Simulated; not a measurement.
# O2, a composed functional: a self-consistent calculation at fixed positions

Program: an electronic-structure code (development build), plane waves with its own PAW datasets. The system is an isolated atom, molecule or cluster in a periodic box.

## Input

Lengths are in Å, energies in eV and positions fractional. Keys for the starting density, mixing and convergence are left out.

```yaml
crystal:
  lattice:
    - [10.835446, 0.0, 0.0]
    - [0.0, 9.478815, 0.0]
    - [0.0, 0.0, 10.566497]
  atoms:
    - { symbol: O, position: [0.590913, 0.661722, 0.662969] }
    - { symbol: O, position: [0.536181, 0.744159, 0.521662] }
kpoints:
  mp_grid: { grid: [1, 1, 1], shift: [0.0, 0.0, 0.0] }
magnetization:
  spin_polarized: false
scf:
  occupations: { method: fermi_dirac, width: 0.0942 }
  lower_state_search: "off"
hamiltonian:
  pseudopotentials: { kind: paw }
  xc:
    exchange: { pbe: { weight: 1.0, kappa: 0.756, mu: 0.1253 } }
    correlation: pbe
basis:
  ecutwfc: 420
```

## Result

- Free energy: -1109.2902 eV per cell, -554.6451 eV per atom (its zero depends on the PAW datasets)
- Energy extrapolated to zero smearing: -1109.1596 eV per cell
- Valence electrons: 12
- k-points at the start of the run: 1
- Spin: not polarised

Electrons near each atom are the smooth valence density's integral over a sphere (radii in Å: O 0.95). The spheres may overlap, only waves up to 11 Å⁻¹ are summed, and the values aren't ionic charges.

| Atom | Electrons |
|---|---|
| O 1 | 5.06 |
| O 2 | 5.06 |

Long-wave Fourier components of the smooth valence density, as its integral over the cell times exp(-iG·r), in electrons:

| h k l | d, Å | Re | Im |
|---|---|---|---|
| 1 0 0 | 10.835 | -10.6 | 4.46 |
| 0 0 1 | 10.566 | -8.80 | 5.77 |
| 0 1 0 | 9.479 | -3.25 | 10.7 |
| 1 0 1 | 7.565 | 5.16 | -7.67 |
| 1 0 -1 | 7.565 | 10.7 | 1.95 |
| 1 1 0 | 7.134 | -1.15 | -11.1 |
| 1 -1 0 | 7.134 | 6.52 | 7.82 |
| 0 1 1 | 7.056 | -3.08 | -10.5 |
| 0 1 -1 | 7.056 | 6.59 | -5.49 |
| 1 1 1 | 5.913 | 6.42 | 7.88 |
| 1 1 -1 | 5.913 | -4.30 | 8.33 |
| 1 -1 1 | 5.913 | -6.71 | -2.05 |
| 1 -1 -1 | 5.913 | -1.24 | -10.8 |
| 2 0 0 | 5.418 | 6.99 | -7.17 |

This state isn't known to be the ground state.
